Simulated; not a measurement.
# RuSr, a composed functional: a self-consistent calculation at fixed positions

Program: an electronic-structure code (development build), plane waves with its own PAW datasets. The cell is a known structure type with other elements put in, then strained and with its atoms displaced. It was generated, and needn't be a real material.

## Input

Lengths are in Å, energies in eV and positions fractional. Keys for the starting density, mixing and convergence are left out.

```yaml
crystal:
  lattice:
    - [3.532155, -0.017128, 0.009438]
    - [-0.017128, 3.509699, 0.012309]
    - [0.009438, 0.012309, 3.527213]
  atoms:
    - { symbol: Ru, position: [0.490795, 0.468221, 0.505276] }
    - { symbol: Sr, position: [0.941275, 0.99844, 0.037431] }
kpoints:
  mp_grid: { grid: [3, 3, 3], shift: [0, 0, 0] }
magnetization:
  spin_polarized: false
scf:
  occupations: { method: cold, width: 0.0869 }
hamiltonian:
  pseudopotentials: { kind: paw }
  xc:
    exchange: pbe
    correlation: pbe
    exx: [{ coeff: 0.276, omega: 0.827 }, { coeff: 0.098 }]
basis:
  ecutwfc: 420
```

## Result

The hybrid ran on the mesh above. Its free energy and density were then corrected to a 5×5×5 mesh, by adding the change that a PBE run showed between the two meshes.

- Free energy: -9425.1711 eV per cell, -4712.5856 eV per atom (its zero depends on the PAW datasets)
- Valence electrons: 26
- k-points at the start of the run: 14
- Spin: not polarised

Electrons near each atom are the smooth valence density's integral over a sphere (radii in Å: Ru 1.40, Sr 1.40). The spheres may overlap, only waves up to 11 Å⁻¹ are summed, and the values aren't ionic charges.

| Atom | Electrons |
|---|---|
| Ru 1 | 15.04 |
| Sr 2 | 8.30 |

Long-wave Fourier components of the smooth valence density, as its integral over the cell times exp(-iG·r), in electrons:

| h k l | d, Å | Re | Im |
|---|---|---|---|
| 1 0 0 | 3.532 | -5.91 | 1.36 |
| 0 0 1 | 3.527 | -5.69 | -0.93 |
| 0 1 0 | 3.510 | -5.32 | -2.14 |
| 1 0 1 | 2.502 | 11.6 | 0.67 |
| 1 -1 0 | 2.502 | 11.3 | 0.10 |
| 0 1 1 | 2.497 | 11.4 | 0.55 |
| 1 0 -1 | 2.489 | 10.9 | 2.72 |
| 0 1 -1 | 2.479 | 11.2 | 2.69 |
| 1 1 0 | 2.478 | 11.0 | 3.33 |
| 1 -1 -1 | 2.042 | -3.98 | 2.04 |
| 1 -1 1 | 2.039 | -3.55 | 1.36 |
| 1 1 1 | 2.036 | -3.49 | -1.00 |
| 1 1 -1 | 2.019 | -3.75 | -0.33 |
| 2 0 0 | 1.766 | 5.65 | 1.57 |

This state isn't known to be the ground state.
